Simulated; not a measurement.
# LiNCa3, Hartree-Fock: a self-consistent calculation at fixed positions

Program: an electronic-structure code (development build), plane waves with its own PAW datasets. The cell is a known structure type with other elements put in, at an estimated volume. It was generated, and needn't be a real material.

## Input

Lengths are in Å, energies in eV and positions fractional. Keys for the starting density, mixing and convergence are left out.

```yaml
crystal:
  lattice:
    - [4.65016, 0.0, 0.0]
    - [0.0, 4.65016, 0.0]
    - [0.0, 0.0, 4.65016]
  atoms:
    - { symbol: Li, position: [0.5, 0.5, 0.5] }
    - { symbol: "N", position: [0.0, 0.0, 0.0] }
    - { symbol: Ca, position: [0.0, 0.5, 0.5] }
    - { symbol: Ca, position: [0.5, 0.0, 0.5] }
    - { symbol: Ca, position: [0.5, 0.5, 0.0] }
kpoints:
  mp_grid: { grid: [2, 2, 2], shift: [0, 0, 0] }
magnetization:
  spin_polarized: false
scf:
  occupations: { method: fermi_dirac }
hamiltonian:
  pseudopotentials: { kind: paw }
  xc: hf
basis:
  ecutwfc: 420
```

## Result

The hybrid ran on the mesh above. Its free energy and density were then corrected to a 4×4×4 mesh, by adding the change that a PBE run showed between the two meshes.

- Free energy: -5964.9773 eV per cell, -1192.9955 eV per atom (its zero depends on the PAW datasets)
- Valence electrons: 38
- k-points at the start of the run: 4
- Spin: not polarised

Electrons near each atom are the smooth valence density's integral over a sphere (radii in Å: Li 1.40, N 1.02, Ca 1.40). The spheres may overlap, only waves up to 11 Å⁻¹ are summed, and the values aren't ionic charges.

| Atom | Electrons |
|---|---|
| Li 1 | 3.88 |
| N 2 | 4.41 |
| Ca 3 | 8.56 |
| Ca 4 | 8.56 |
| Ca 5 | 8.56 |

Long-wave Fourier components of the smooth valence density, as its integral over the cell times exp(-iG·r), in electrons:

| h k l | d, Å | Re | Im |
|---|---|---|---|
| 0 0 1 | 4.650 | -5.29 | 0.00 |
| 0 1 0 | 4.650 | -5.29 | 0.00 |
| 1 0 0 | 4.650 | -5.29 | 0.00 |
| 0 1 1 | 3.288 | 0.03 | 0.00 |
| 0 1 -1 | 3.288 | 0.03 | 0.00 |
| 1 0 1 | 3.288 | 0.03 | 0.00 |
| 1 0 -1 | 3.288 | 0.03 | 0.00 |
| 1 1 0 | 3.288 | 0.03 | 0.00 |
| 1 -1 0 | 3.288 | 0.03 | 0.00 |
| 1 1 1 | 2.685 | 16.4 | 0.00 |
| 1 1 -1 | 2.685 | 16.4 | 0.00 |
| 1 -1 1 | 2.685 | 16.4 | 0.00 |
| 1 -1 -1 | 2.685 | 16.4 | 0.00 |
| 0 0 2 | 2.325 | 17.0 | 0.00 |

This state isn't known to be the ground state.
